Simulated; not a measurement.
# Ga2, PBE: a self-consistent calculation at fixed positions

Program: an electronic-structure code (development build), plane waves with its own PAW datasets. The system is an isolated atom, molecule or cluster in a periodic box.

## Input

Lengths are in Å, energies in eV and positions fractional. Keys for the starting density, mixing and convergence are left out.

```yaml
crystal:
  lattice:
    - [11.295638, 0.0, 0.0]
    - [0.0, 10.240713, 0.0]
    - [0.0, 0.0, 11.231839]
  atoms:
    - { symbol: Ga, position: [0.703987, 0.494845, 0.913327] }
    - { symbol: Ga, position: [0.525656, 0.42365, 0.715309] }
kpoints:
  mp_grid: { grid: [1, 1, 1], shift: [0.0, 0.0, 0.0] }
magnetization:
  spin_polarized: false
scf:
  occupations: { method: fermi_dirac }
  lower_state_search: "off"
hamiltonian:
  pseudopotentials: { kind: paw }
  xc: pbe
basis:
  ecutwfc: 420
```

## Result

- Free energy: -7562.0872 eV per cell, -3781.0436 eV per atom (its zero depends on the PAW datasets)
- Energy extrapolated to zero smearing: -7561.9280 eV per cell
- Valence electrons: 26
- k-points at the start of the run: 1
- Spin: not polarised

Electrons near each atom are the smooth valence density's integral over a sphere (radii in Å: Ga 1.40). The spheres may overlap, only waves up to 11 Å⁻¹ are summed, and the values aren't ionic charges.

| Atom | Electrons |
|---|---|
| Ga 1 | 11.53 |
| Ga 2 | 11.53 |

Long-wave Fourier components of the smooth valence density, as its integral over the cell times exp(-iG·r), in electrons:

| h k l | d, Å | Re | Im |
|---|---|---|---|
| 1 0 0 | 11.296 | -15.9 | 14.0 |
| 0 0 1 | 11.232 | 7.99 | 18.7 |
| 0 1 0 | 10.241 | -23.5 | -6.16 |
| 1 0 1 | 7.965 | -8.20 | -3.91 |
| 1 0 -1 | 7.965 | 7.57 | 23.1 |
| 1 1 0 | 7.587 | 15.2 | -7.64 |
| 1 -1 0 | 7.587 | 12.7 | -18.9 |
| 0 1 1 | 7.567 | -2.35 | -15.7 |
| 0 1 -1 | 7.567 | -13.6 | 17.6 |
| 1 1 1 | 6.287 | 2.88 | 2.43 |
| 1 1 -1 | 6.287 | -1.42 | -23.1 |
| 1 -1 1 | 6.287 | 13.1 | 2.51 |
| 1 -1 -1 | 6.287 | -12.2 | -18.9 |
| 2 0 0 | 5.648 | 1.26 | -9.80 |

This state isn't known to be the ground state.
